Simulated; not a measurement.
# SLu, r2SCAN: a self-consistent calculation at fixed positions

Program: an electronic-structure code (development build), plane waves with its own PAW datasets. The cell is a known structure type with other elements put in, at an estimated volume. It was generated, and needn't be a real material.

## Input

Lengths are in Å, energies in eV and positions fractional. Keys for the starting density, mixing and convergence are left out.

```yaml
crystal:
  lattice:
    - [3.75499, 0.0, 0.0]
    - [0.0, 3.75499, 0.0]
    - [0.0, 0.0, 3.75499]
  atoms:
    - { symbol: S, position: [0.0, 0.0, 0.0] }
    - { symbol: Lu, position: [0.5, 0.5, 0.5] }
kpoints:
  mp_grid: { grid: [5, 5, 5], shift: [0.5, 0.5, 0.5] }
magnetization:
  spin_polarized: false
scf:
  occupations: { method: fermi_dirac }
  lower_state_search: "off"
hamiltonian:
  pseudopotentials: { kind: paw }
  xc: r2scan
basis:
  ecutwfc: 500
```

## Result

- Free energy: -15651.5876 eV per cell, -7825.7938 eV per atom (its zero depends on the PAW datasets)
- Energy extrapolated to zero smearing: -15651.5459 eV per cell
- Valence electrons: 31
- k-points at the start of the run: 10
- Spin: not polarised

Electrons near each atom are the smooth valence density's integral over a sphere (radii in Å: S 1.32, Lu 1.40). The spheres may overlap, only waves up to 11 Å⁻¹ are summed, and the values aren't ionic charges.

| Atom | Electrons |
|---|---|
| S 1 | 5.18 |
| Lu 2 | 22.63 |

Long-wave Fourier components of the smooth valence density, as the integral over the cell of the density times exp(-iG·r), in electrons:

| h k l | d, Å | Re | Im |
|---|---|---|---|
| 0 0 1 | 3.755 | -15.5 | 0.00 |
| 0 1 0 | 3.755 | -15.5 | 0.00 |
| 1 0 0 | 3.755 | -15.5 | 0.00 |
| 0 1 1 | 2.655 | 17.9 | 0.00 |
| 0 1 -1 | 2.655 | 17.9 | 0.00 |
| 1 0 1 | 2.655 | 17.9 | 0.00 |
| 1 0 -1 | 2.655 | 17.9 | 0.00 |
| 1 1 0 | 2.655 | 17.9 | 0.00 |
| 1 -1 0 | 2.655 | 17.9 | 0.00 |
| 1 1 1 | 2.168 | -12.6 | 0.00 |
| 1 1 -1 | 2.168 | -12.6 | 0.00 |
| 1 -1 1 | 2.168 | -12.6 | 0.00 |
| 1 -1 -1 | 2.168 | -12.6 | 0.00 |
| 0 0 2 | 1.877 | 12.3 | 0.00 |

This state isn't known to be the ground state.
